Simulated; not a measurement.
# C3Mo2Ho2, r2SCAN +U: a self-consistent calculation at fixed positions

Program: an electronic-structure code (development build), plane waves with its own PAW datasets. The cell is strained, with displaced atoms. It was generated, and needn't be a real material.

## Input

Lengths are in Å, energies in eV and positions fractional. Keys for the starting density, mixing and convergence are left out.

```yaml
crystal:
  lattice:
    - [-0.023892, 3.257803, -0.000286]
    - [5.782107, -1.670694, -0.043669]
    - [2.110466, -0.014545, -5.326819]
  atoms:
    - { symbol: C, position: [0.742441, 0.479472, 0.724875] }
    - { symbol: C, position: [0.238434, 0.502048, 0.278682] }
    - { symbol: C, position: [0.965103, 0.982626, 0.012285] }
    - { symbol: Mo, position: [0.138622, 0.321636, 0.674397] }
    - { symbol: Mo, position: [0.826305, 0.679645, 0.347307] }
    - { symbol: Ho, position: [0.367548, 0.785052, 0.834843] }
    - { symbol: Ho, position: [0.626184, 0.2353, 0.156722] }
kpoints:
  mp_grid: { grid: [6, 4, 4], shift: [0.0, 0.0, 0.5] }
magnetization:
  spin_polarized: false
scf:
  occupations: { method: fermi_dirac }
hamiltonian:
  pseudopotentials: { kind: paw }
  xc: r2scan
  hubbard:
    projectors: all-electron-ortho-atomic
    sites: [{ species: Ho, l: f, u_eff: 4.06 }]
basis:
  ecutwfc: 500
```

## Result

- Free energy: -33345.1925 eV per cell, -4763.5989 eV per atom (its zero depends on the PAW datasets)
- Energy extrapolated to zero smearing: -33345.1239 eV per cell
- Valence electrons: 82
- k-points at the start of the run: 48
- Spin: not polarised

Electrons near each atom are the smooth valence density's integral over a sphere (radii in Å: C 1.06, Mo 1.40, Ho 1.40). The spheres may overlap, only waves up to 11 Å⁻¹ are summed, and the values aren't ionic charges.

| Atom | Electrons |
|---|---|
| C 1 | 4.28 |
| C 2 | 4.06 |
| C 3 | 3.89 |
| Mo 4 | 13.39 |
| Mo 5 | 13.27 |
| Ho 6 | 19.03 |
| Ho 7 | 19.06 |

Eigenvalues of the Hubbard occupation matrices (for one spin):

- Ho 6 4f: 0.02 0.10 1.00 1.00 1.00 1.00 1.00
- Ho 7 4f: 0.02 0.09 1.00 1.00 1.00 1.00 1.00

Long-wave Fourier components of the smooth valence density, as the integral over the cell of the density times exp(-iG·r), in electrons:

| h k l | d, Å | Re | Im |
|---|---|---|---|
| 0 1 0 | 5.348 | -7.71 | -0.34 |
| 0 0 1 | 5.311 | 9.51 | 1.03 |
| 0 1 1 | 4.768 | 0.54 | -0.41 |
| 0 1 -1 | 3.213 | 19.9 | -2.40 |
| 1 -1 0 | 3.128 | -12.5 | -0.65 |
| 1 0 0 | 3.104 | -7.55 | 1.17 |
| 0 2 1 | 2.858 | -24.0 | 2.61 |
| 0 1 2 | 2.841 | -26.8 | 1.54 |
| 1 -1 -1 | 2.834 | 5.59 | 1.68 |
| 1 0 1 | 2.818 | 10.3 | 0.65 |
| 0 2 0 | 2.674 | -25.5 | 4.05 |
| 0 0 2 | 2.655 | -18.7 | -0.01 |
| 1 -1 1 | 2.575 | -28.8 | -3.00 |
| 1 0 -1 | 2.561 | -30.3 | -1.29 |

This state isn't known to be the ground state. Spin polarisation was switched off, and a magnetic state may lie much lower.
